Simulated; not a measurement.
# K2Si8Os6, a composed functional: a self-consistent calculation at fixed positions

Program: an electronic-structure code (development build), plane waves with its own PAW datasets. The cell is a known structure type with other elements put in, at an estimated volume. It was generated, and needn't be a real material.

## Input

Lengths are in Å, energies in eV and positions fractional. Keys for the starting density, mixing and convergence are left out.

```yaml
crystal:
  lattice:
    - [3.45524687, 0.0, 0.0]
    - [1.72762344, -7.03374269, 0.0]
    - [0.0, 0.0, -11.5752182]
  atoms:
    - { symbol: K, position: [0.5, 0.0, 0.0] }
    - { symbol: K, position: [0.5, 0.0, 0.5] }
    - { symbol: Si, position: [0.156, 0.688, 0.891] }
    - { symbol: Si, position: [0.844, 0.312, 0.391] }
    - { symbol: Si, position: [0.844, 0.312, 0.109] }
    - { symbol: Si, position: [0.156, 0.688, 0.609] }
    - { symbol: Si, position: [0.377, 0.246, 0.75] }
    - { symbol: Si, position: [0.623, 0.754, 0.25] }
    - { symbol: Os, position: [0.0149, 0.9702, 0.75] }
    - { symbol: Os, position: [0.9851, 0.0298, 0.25] }
    - { symbol: Si, position: [0.655, 0.69, 0.75] }
    - { symbol: Si, position: [0.345, 0.31, 0.25] }
    - { symbol: Os, position: [0.2002, 0.5996, 0.3927] }
    - { symbol: Os, position: [0.7998, 0.4004, 0.8927] }
    - { symbol: Os, position: [0.7998, 0.4004, 0.6073] }
    - { symbol: Os, position: [0.2002, 0.5996, 0.1073] }
kpoints:
  mp_grid: { grid: [5, 3, 2], shift: [0.5, 0.5, 0.0] }
magnetization:
  spin_polarized: false
scf:
  occupations: { method: fermi_dirac, width: 0.043 }
  lower_state_search: "off"
hamiltonian:
  pseudopotentials: { kind: paw }
  xc: { exchange: { b88: 0.79, rpbe: 0.21 }, correlation: pbe }
basis:
  ecutwfc: 420
```

## Result

- Free energy: -76696.7420 eV per cell, -4793.5464 eV per atom (its zero depends on the PAW datasets)
- Energy extrapolated to zero smearing: -76696.6893 eV per cell
- Valence electrons: 146
- k-points at the start of the run: 16
- Spin: not polarised

Electrons near each atom are the smooth valence density's integral over a sphere (radii in Å: K 1.40, Si 1.40, Os 1.40). The spheres may overlap, only waves up to 11 Å⁻¹ are summed, and the values aren't ionic charges.

| Atom | Electrons |
|---|---|
| K 1 | 7.99 |
| K 2 | 7.99 |
| Si 3 | 3.63 |
| Si 4 | 3.63 |
| Si 5 | 3.63 |
| Si 6 | 3.63 |
| Si 7 | 3.46 |
| Si 8 | 3.46 |
| Os 9 | 14.76 |
| Os 10 | 14.76 |
| Si 11 | 3.91 |
| Si 12 | 3.91 |
| Os 13 | 14.67 |
| Os 14 | 14.67 |
| Os 15 | 14.67 |
| Os 16 | 14.67 |

Long-wave Fourier components of the smooth valence density, as its integral over the cell times exp(-iG·r), in electrons:

| h k l | d, Å | Re | Im |
|---|---|---|---|
| 0 1 0 | 7.034 | -9.39 | 0.00 |
| 0 1 1 | 6.011 | 8.65 | 0.00 |
| 0 1 -1 | 6.011 | -8.65 | 0.00 |
| 0 0 2 | 5.788 | -9.28 | 0.00 |
| 0 1 2 | 4.469 | -18.6 | 0.00 |
| 0 1 -2 | 4.469 | -18.6 | 0.00 |
| 0 2 0 | 3.517 | 34.5 | 0.00 |
| 0 1 3 | 3.383 | 20.5 | 0.00 |
| 0 1 -3 | 3.383 | -20.5 | 0.00 |
| 0 2 1 | 3.365 | -26.9 | 0.00 |
| 0 2 -1 | 3.365 | 26.9 | 0.00 |
| 1 1 0 | 3.356 | 21.0 | 0.00 |
| 1 0 0 | 3.356 | 21.0 | 0.00 |
| 1 0 1 | 3.223 | -18.9 | 0.00 |

This state isn't known to be the ground state.
